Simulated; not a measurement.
# GaCo, r2SCANh: a self-consistent calculation at fixed positions

Program: an electronic-structure code (development build), plane waves with its own PAW datasets. The cell is strained, with displaced atoms. It was generated, and needn't be a real material.

## Input

Lengths are in Å, energies in eV and positions fractional. Keys for the starting density, mixing and convergence are left out.

```yaml
crystal:
  lattice:
    - [2.951412, -0.03512, -0.007771]
    - [-0.03512, 2.913235, -0.01988]
    - [-0.007771, -0.01988, 3.00548]
  atoms:
    - { symbol: Ga, position: [0.483459, 0.509808, 0.508807] }
    - { symbol: Co, position: [0.01216, 0.931897, 0.98422] }
kpoints:
  mp_grid: { grid: [4, 4, 4], shift: [0, 0, 0] }
magnetization:
  spin_polarized: false
scf:
  occupations: { method: fermi_dirac, width: 0.0178 }
hamiltonian:
  pseudopotentials: { kind: paw }
  xc: r2scanh
basis:
  ecutwfc: 500
```

## Result

The hybrid ran on the mesh above. Its free energy and density were then corrected to a 6×6×6 mesh, by adding the change that an r2SCAN run showed between the two meshes.

- Free energy: -8919.9056 eV per cell, -4459.9528 eV per atom (its zero depends on the PAW datasets)
- Valence electrons: 30
- k-points at the start of the run: 36
- Spin: not polarised

Electrons near each atom are the smooth valence density's integral over a sphere (radii in Å: Ga 1.40, Co 1.39). The spheres may overlap, only waves up to 11 Å⁻¹ are summed, and the values aren't ionic charges.

| Atom | Electrons |
|---|---|
| Ga 1 | 12.32 |
| Co 2 | 16.85 |

Long-wave Fourier components of the smooth valence density, as its integral over the cell times exp(-iG·r), in electrons:

| h k l | d, Å | Re | Im |
|---|---|---|---|
| 0 0 1 | 3.005 | 3.55 | 1.78 |
| 1 0 0 | 2.951 | 3.58 | -1.91 |
| 0 1 0 | 2.912 | 2.41 | 5.78 |
| 1 0 -1 | 2.111 | 17.0 | -0.61 |
| 0 1 -1 | 2.106 | 16.7 | 3.18 |
| 1 0 1 | 2.100 | 17.1 | 0.58 |
| 1 -1 0 | 2.098 | 15.8 | -3.63 |
| 0 1 1 | 2.077 | 15.6 | 4.13 |
| 1 1 0 | 2.048 | 16.2 | 3.66 |
| 1 -1 1 | 1.725 | 1.56 | -3.98 |
| 1 -1 -1 | 1.716 | 0.86 | -6.07 |
| 1 1 -1 | 1.703 | 1.93 | 1.47 |
| 1 1 1 | 1.682 | 1.31 | 3.63 |
| 0 0 2 | 1.503 | 12.4 | 0.80 |

This state isn't known to be the ground state.
